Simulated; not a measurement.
# B4Au2, a composed functional: a self-consistent calculation at fixed positions

Program: an electronic-structure code (development build), plane waves with its own PAW datasets. The cell is strained, with displaced atoms. It was generated, and needn't be a real material.

## Input

Lengths are in Å, energies in eV and positions fractional. Keys for the starting density, mixing and convergence are left out.

```yaml
crystal:
  lattice:
    - [4.627065, 2.605002, -0.043651]
    - [-1.514681, 2.557069, -0.028314]
    - [-0.008596, -0.041615, 3.446991]
  atoms:
    - { symbol: B, position: [0.186178, 0.523445, 0.476484] }
    - { symbol: B, position: [0.641173, 0.023946, 0.435617] }
    - { symbol: B, position: [0.326162, 0.014711, 0.495383] }
    - { symbol: B, position: [0.874646, 0.462398, 0.485416] }
    - { symbol: Au, position: [0.000827, 0.021833, 0.999221] }
    - { symbol: Au, position: [0.506138, 0.465967, 0.981049] }
kpoints:
  mp_grid: { grid: [4, 6, 5], shift: [0.0, 0.5, 0.0] }
magnetization:
  spin_polarized: false
scf:
  occupations: { method: fermi_dirac, width: 0.0265 }
  lower_state_search: "off"
hamiltonian:
  pseudopotentials: { kind: paw }
  xc: { exchange: r2scan, correlation: pbe }
basis:
  ecutwfc: 500
```

## Result

- Free energy: -26943.6477 eV per cell, -4490.6080 eV per atom (its zero depends on the PAW datasets)
- Energy extrapolated to zero smearing: -26943.6467 eV per cell
- Valence electrons: 50
- k-points at the start of the run: 60
- Spin: not polarised

Electrons near each atom are the smooth valence density's integral over a sphere (radii in Å: B 1.15, Au 1.40). The spheres may overlap, only waves up to 11 Å⁻¹ are summed, and the values aren't ionic charges.

| Atom | Electrons |
|---|---|
| B 1 | 3.66 |
| B 2 | 3.27 |
| B 3 | 3.65 |
| B 4 | 3.27 |
| Au 5 | 18.23 |
| Au 6 | 18.24 |

Long-wave Fourier components of the smooth valence density, as its integral over the cell times exp(-iG·r), in electrons:

| h k l | d, Å | Re | Im |
|---|---|---|---|
| 1 0 0 | 5.308 | 0.02 | -0.29 |
| 0 0 1 | 3.446 | 19.2 | 0.49 |
| 0 1 0 | 2.971 | 0.19 | -4.55 |
| 1 0 -1 | 2.913 | -0.17 | 2.16 |
| 1 0 1 | 2.869 | 0.23 | -0.05 |
| 2 0 0 | 2.654 | 19.2 | -0.78 |
| 1 -1 0 | 2.617 | 17.2 | -1.14 |
| 1 1 0 | 2.568 | 17.9 | 0.48 |
| 0 1 -1 | 2.272 | 0.04 | -1.66 |
| 0 1 1 | 2.229 | 0.37 | -3.79 |
| 2 0 -1 | 2.120 | 16.6 | -1.85 |
| 1 -1 1 | 2.093 | 17.0 | 0.30 |
| 2 0 1 | 2.086 | 15.9 | 0.26 |
| 1 1 -1 | 2.084 | 16.0 | -0.89 |

This state isn't known to be the ground state.
